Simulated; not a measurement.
# CaMg2SbIn, PBE: a self-consistent calculation at fixed positions

Program: an electronic-structure code (development build), plane waves with its own PAW datasets. The cell is a crystal's, with a point defect. It was generated, and needn't be a real material.

## Input

Lengths are in Å, energies in eV and positions fractional. Keys for the starting density, mixing and convergence are left out.

```yaml
crystal:
  lattice:
    - [4.616361, -0.029299, 0.023063]
    - [-2.333554, 3.895144, -0.033924]
    - [0.037515, -0.042058, 7.328316]
  atoms:
    - { symbol: Ca, position: [0.990651, 0.996461, 0.005879] }
    - { symbol: Mg, position: [0.343622, 0.697286, 0.633895] }
    - { symbol: Mg, position: [0.656429, 0.329838, 0.379568] }
    - { symbol: Sb, position: [0.312302, 0.639521, 0.240317] }
    - { symbol: In, position: [0.665798, 0.336697, 0.753912] }
kpoints:
  mp_grid: { grid: [5, 5, 3], shift: [0.5, 0.5, 0.5] }
magnetization:
  spin_polarized: false
scf:
  occupations: { method: fermi_dirac }
  lower_state_search: "off"
hamiltonian:
  pseudopotentials: { kind: paw }
  xc: pbe
basis:
  ecutwfc: 420
```

## Result

- Free energy: -17748.1092 eV per cell, -3549.6218 eV per atom (its zero depends on the PAW datasets)
- Energy extrapolated to zero smearing: -17748.0609 eV per cell
- Valence electrons: 58
- k-points at the start of the run: 38
- Spin: not polarised

Electrons near each atom are the smooth valence density's integral over a sphere (radii in Å: Ca 1.40, Mg 1.40, Sb 1.40, In 1.40). The spheres may overlap, only waves up to 11 Å⁻¹ are summed, and the values aren't ionic charges.

| Atom | Electrons |
|---|---|
| Ca 1 | 8.46 |
| Mg 2 | 9.00 |
| Mg 3 | 9.00 |
| Sb 4 | 13.29 |
| In 5 | 11.63 |

Long-wave Fourier components of the smooth valence density, as its integral over the cell times exp(-iG·r), in electrons:

| h k l | d, Å | Re | Im |
|---|---|---|---|
| 0 0 1 | 7.328 | -2.95 | -1.60 |
| 1 -1 0 | 3.990 | -11.2 | 0.98 |
| 1 0 0 | 3.945 | -10.8 | -1.63 |
| 0 1 0 | 3.880 | -11.2 | 1.08 |
| 0 0 2 | 3.664 | -13.0 | -1.28 |
| 1 -1 1 | 3.526 | 18.9 | 0.80 |
| 1 -1 -1 | 3.483 | 4.10 | 2.09 |
| 1 0 1 | 3.478 | 4.09 | -1.36 |
| 1 0 -1 | 3.470 | 19.3 | 0.56 |
| 0 1 -1 | 3.445 | 4.87 | -1.92 |
| 0 1 1 | 3.413 | 14.8 | 2.89 |
| 1 -1 2 | 2.718 | 24.9 | -1.06 |
| 1 0 2 | 2.688 | -0.57 | 2.63 |
| 1 0 -2 | 2.681 | 23.9 | 3.02 |

This state isn't known to be the ground state.
